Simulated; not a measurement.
# Si2Au2Y, LDA with spin-orbit coupling: a self-consistent calculation at fixed positions

Program: an electronic-structure code (development build), plane waves with its own PAW datasets. The cell is a known structure type with other elements put in, at an estimated volume. It was generated, and needn't be a real material.

## Input

Lengths are in Å, energies in eV and positions fractional. Keys for the starting density, mixing and convergence are left out.

```yaml
crystal:
  lattice:
    - [0.0, 4.213207, 0.0]
    - [4.213207, 0.0, 0.0]
    - [2.106604, 2.106604, -5.074977]
  atoms:
    - { symbol: Si, position: [0.375, 0.375, 0.25] }
    - { symbol: Si, position: [0.625, 0.625, 0.75] }
    - { symbol: Au, position: [0.75, 0.25, 0.5] }
    - { symbol: Au, position: [0.25, 0.75, 0.5] }
    - { symbol: "Y", position: [0.0, 0.0, 0.0] }
kpoints:
  mp_grid: { grid: [5, 5, 4], shift: [0.0, 0.0, 0.0] }
magnetization:
  noncollinear: true
  spin_orbit: true
scf:
  occupations: { method: fermi_dirac, width: 0.0817 }
hamiltonian:
  pseudopotentials: { kind: paw_fr }
  xc: lda
basis:
  ecutwfc: 420
```

## Result

- Free energy: -30768.6633 eV per cell, -6153.7327 eV per atom (its zero depends on the PAW datasets)
- Energy extrapolated to zero smearing: -30768.6503 eV per cell
- Valence electrons: 57
- k-points at the start of the run: 33
- Spin: spinor wavefunctions, with every site's spin moment under 0.01 μB

Electrons near each atom are the smooth valence density's integral over a sphere (radii in Å: Si 1.40, Au 1.40, Y 1.40). The spheres may overlap, only waves up to 11 Å⁻¹ are summed, and the values aren't ionic charges.

| Atom | Electrons |
|---|---|
| Si 1 | 3.70 |
| Si 2 | 3.70 |
| Au 3 | 18.21 |
| Au 4 | 18.21 |
| Y 5 | 8.82 |

Long-wave Fourier components of the smooth valence density, as its integral over the cell times exp(-iG·r), in electrons:

| h k l | d, Å | Re | Im |
|---|---|---|---|
| 0 0 1 | 5.075 | -23.5 | 0.00 |
| 0 1 0 | 3.891 | 4.08 | 0.00 |
| 0 1 1 | 3.891 | 4.08 | 0.00 |
| 1 0 0 | 3.891 | 4.08 | 0.00 |
| 1 0 1 | 3.891 | 4.08 | 0.00 |
| 1 1 1 | 2.979 | -16.0 | 0.00 |
| 1 -1 0 | 2.979 | -16.0 | 0.00 |
| 0 1 2 | 2.638 | 5.35 | 0.00 |
| 0 1 -1 | 2.638 | 5.35 | 0.00 |
| 1 0 2 | 2.638 | 5.35 | 0.00 |
| 1 0 -1 | 2.638 | 5.35 | 0.00 |
| 1 1 0 | 2.569 | 24.2 | 0.00 |
| 1 1 2 | 2.569 | 24.2 | 0.00 |
| 1 -1 1 | 2.569 | 24.2 | 0.00 |

This state isn't known to be the ground state.
